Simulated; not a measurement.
# CuPrO2, a composed functional: a self-consistent calculation at fixed positions

Program: an electronic-structure code (development build), plane waves with its own PAW datasets. The cell matches entry 9008170 of the Crystallography Open Database, at 0.964 times its volume per atom.

## Input

Lengths are in Å, energies in eV and positions fractional. Keys for the starting density, mixing and convergence are left out.

```yaml
crystal:
  lattice:
    - [1.85237228, 1.0694659, 5.6279219]
    - [-1.85237228, 1.0694659, 5.6279219]
    - [0.0, -2.1389318, 5.6279219]
  atoms:
    - { symbol: Cu, position: [0.0, 0.0, 0.0] }
    - { symbol: Pr, position: [0.5, 0.5, 0.5] }
    - { symbol: O, position: [0.108, 0.108, 0.108] }
    - { symbol: O, position: [0.892, 0.892, 0.892] }
kpoints:
  mp_grid: { grid: [6, 6, 6], shift: [0.0, 0.0, 0.0] }
magnetization:
  spin_polarized: false
scf:
  occupations: { method: fermi_dirac }
  lower_state_search: "off"
hamiltonian:
  pseudopotentials: { kind: paw }
  xc: { exchange: rpbe, correlation: pbe }
basis:
  ecutwfc: 420
```

## Result

- Free energy: -14716.7683 eV per cell, -3679.1921 eV per atom (its zero depends on the PAW datasets)
- Energy extrapolated to zero smearing: -14716.5524 eV per cell
- Valence electrons: 44
- k-points at the start of the run: 32
- Spin: not polarised

Electrons near each atom are the smooth valence density's integral over a sphere (radii in Å: Cu 1.40, Pr 1.40, O 0.95). The spheres may overlap, only waves up to 11 Å⁻¹ are summed, and the values aren't ionic charges.

| Atom | Electrons |
|---|---|
| Cu 1 | 19.01 |
| Pr 2 | 10.52 |
| O 3 | 5.73 |
| O 4 | 5.73 |

Long-wave Fourier components of the smooth valence density, as its integral over the cell times exp(-iG·r), in electrons:

| h k l | d, Å | Re | Im |
|---|---|---|---|
| 1 1 1 | 5.628 | 2.51 | 0.00 |
| 0 1 0 | 3.152 | 16.1 | 0.00 |
| 1 0 0 | 3.152 | 16.1 | 0.00 |
| 0 0 1 | 3.152 | 16.1 | 0.00 |
| 1 1 0 | 2.999 | 22.1 | 0.00 |
| 0 1 1 | 2.999 | 22.1 | 0.00 |
| 1 0 1 | 2.999 | 22.1 | 0.00 |
| 2 2 2 | 2.814 | 14.3 | 0.00 |
| 1 2 1 | 2.554 | 10.5 | 0.00 |
| 2 1 1 | 2.554 | 10.5 | 0.00 |
| 1 1 2 | 2.554 | 10.5 | 0.00 |
| 2 2 1 | 2.326 | 1.92 | 0.00 |
| 2 1 2 | 2.326 | 1.92 | 0.00 |
| 1 2 2 | 2.326 | 1.92 | 0.00 |

This state isn't known to be the ground state.
